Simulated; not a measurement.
# Se4Tl2Fe2, r2SCAN +U: a self-consistent calculation at fixed positions

Program: an electronic-structure code (development build), plane waves with its own PAW datasets. The cell is a known structure type with other elements put in, at an estimated volume. It was generated, and needn't be a real material.

## Input

Lengths are in Å, energies in eV and positions fractional. Keys for the starting density, mixing and convergence are left out.

```yaml
crystal:
  lattice:
    - [0.0, 5.885222, 0.0]
    - [5.885222, 0.0, 0.0]
    - [2.942611, 2.942611, -5.852493]
  atoms:
    - { symbol: Se, position: [0.375, 0.355, 0.75], spin: 0.0 }
    - { symbol: Se, position: [0.645, 0.125, 0.25], spin: 0.0 }
    - { symbol: Se, position: [0.875, 0.895, 0.75], spin: 0.0 }
    - { symbol: Se, position: [0.105, 0.625, 0.25], spin: 0.0 }
    - { symbol: Tl, position: [0.5, 0.5, 0.0], spin: 0.0 }
    - { symbol: Tl, position: [0.25, 0.75, 0.5], spin: 0.0 }
    - { symbol: Fe, position: [0.0, 0.0, 0.0], spin: 4.0 }
    - { symbol: Fe, position: [0.75, 0.25, 0.5], spin: 4.0 }
kpoints:
  mp_grid: { grid: [4, 4, 3], shift: [0.0, 0.0, 0.5] }
magnetization:
  spin_polarized: true
scf:
  occupations: { method: fermi_dirac, width: 0.0439 }
hamiltonian:
  pseudopotentials: { kind: paw }
  xc: r2scan
  hubbard:
    projectors: all-electron-ortho-atomic
    sites: [{ species: Fe, l: d, u_eff: 6.05 }]
    double_counting: amf
basis:
  ecutwfc: 500
```

## Result

- Free energy: -53810.7041 eV per cell, -6726.3380 eV per atom (its zero depends on the PAW datasets)
- Energy extrapolated to zero smearing: -53810.6946 eV per cell
- Valence electrons: 122
- k-points at the start of the run: 26 (the crystal's symmetry wasn't imposed)
- Spin: collinear, with every site's spin moment under 0.01 μB

Electrons near each atom are the smooth valence density's integral over a sphere (radii in Å: Se 1.40, Tl 1.40, Fe 1.40). The spheres may overlap, only waves up to 11 Å⁻¹ are summed, and the values aren't ionic charges.

| Atom | Electrons |
|---|---|
| Se 1 | 15.26 |
| Se 2 | 15.26 |
| Se 3 | 15.26 |
| Se 4 | 15.26 |
| Tl 5 | 11.51 |
| Tl 6 | 11.51 |
| Fe 7 | 15.18 |
| Fe 8 | 15.18 |

Long-wave Fourier components of the smooth valence density, as the integral over the cell of the density times exp(-iG·r), in electrons:

| h k l | d, Å | Re | Im |
|---|---|---|---|
| 0 1 0 | 5.258 | 6.15 | -6.16 |
| 0 1 1 | 5.258 | 6.15 | 6.15 |
| 1 0 0 | 5.258 | 6.16 | 6.16 |
| 1 0 1 | 5.258 | 6.16 | -6.16 |
| 1 1 0 | 3.392 | 39.5 | 46.7 |
| 1 1 2 | 3.392 | 39.5 | -46.7 |
| 1 -1 1 | 3.392 | 39.5 | 46.7 |
| 1 -1 -1 | 3.392 | 39.5 | -46.7 |
| 0 1 2 | 3.252 | 2.18 | -2.19 |
| 0 1 -1 | 3.252 | 2.18 | 2.18 |
| 1 0 2 | 3.252 | 2.19 | 2.18 |
| 1 0 -1 | 3.252 | 2.18 | -2.18 |
| 0 2 1 | 2.943 | -6.46 | 0.00 |
| 2 0 1 | 2.943 | -6.44 | 0.00 |

This state isn't known to be the ground state.
